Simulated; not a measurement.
# Au2Pt4, a composed functional: a self-consistent calculation at fixed positions

Program: an electronic-structure code (development build), plane waves with its own PAW datasets. The cell is a known structure type with other elements put in, then strained and with its atoms displaced. It was generated, and needn't be a real material.

## Input

Lengths are in Å, energies in eV and positions fractional. Keys for the starting density, mixing and convergence are left out.

```yaml
crystal:
  lattice:
    - [0.014486, -0.036888, 4.834562]
    - [3.147181, -3.16662, 2.450583]
    - [3.141464, 3.17539, -2.431802]
  atoms:
    - { symbol: Au, position: [0.252467, 0.002594, 0.993814] }
    - { symbol: Au, position: [0.763729, 0.988907, 0.015303] }
    - { symbol: Pt, position: [0.654973, 0.490126, 0.829724] }
    - { symbol: Pt, position: [0.164165, 0.158002, 0.480996] }
    - { symbol: Pt, position: [0.322023, 0.520849, 0.181531] }
    - { symbol: Pt, position: [0.83372, 0.832851, 0.500311] }
kpoints:
  mp_grid: { grid: [5, 4, 4], shift: [0.5, 0.0, 0.5] }
magnetization:
  spin_polarized: false
scf:
  occupations: { method: gaussian, width: 0.0453 }
  lower_state_search: "off"
hamiltonian:
  pseudopotentials: { kind: paw }
  xc: { exchange: r2scan, correlation: pbe }
basis:
  ecutwfc: 500
```

## Result

- Free energy: -76458.6824 eV per cell, -12743.1137 eV per atom (its zero depends on the PAW datasets)
- Energy extrapolated to zero smearing: -76458.6781 eV per cell
- Valence electrons: 110
- k-points at the start of the run: 40
- Spin: not polarised

Electrons near each atom are the smooth valence density's integral over a sphere (radii in Å: Au 1.40, Pt 1.40). The spheres may overlap, only waves up to 11 Å⁻¹ are summed, and the values aren't ionic charges.

| Atom | Electrons |
|---|---|
| Au 1 | 18.57 |
| Au 2 | 18.61 |
| Pt 3 | 16.98 |
| Pt 4 | 17.03 |
| Pt 5 | 17.01 |
| Pt 6 | 17.02 |

Long-wave Fourier components of the smooth valence density, as its integral over the cell times exp(-iG·r), in electrons:

| h k l | d, Å | Re | Im |
|---|---|---|---|
| 0 0 1 | 4.459 | 14.5 | -2.97 |
| 0 1 0 | 4.446 | 16.6 | 2.20 |
| 1 1 -1 | 3.865 | -0.57 | -1.23 |
| 1 1 0 | 3.844 | 2.73 | 0.14 |
| 1 0 -1 | 3.821 | 1.49 | 2.18 |
| 1 0 0 | 3.808 | 1.19 | -0.91 |
| 0 1 -1 | 3.152 | 1.37 | 1.66 |
| 0 1 1 | 3.144 | 3.19 | -0.62 |
| 1 2 -1 | 2.450 | 21.7 | 0.27 |
| 1 1 -2 | 2.448 | -29.9 | -1.15 |
| 1 2 0 | 2.443 | -29.7 | -1.15 |
| 1 0 -2 | 2.435 | 22.0 | 1.67 |
| 1 1 1 | 2.432 | 25.3 | 0.67 |
| 1 0 1 | 2.425 | -24.8 | -1.43 |

This state isn't known to be the ground state.
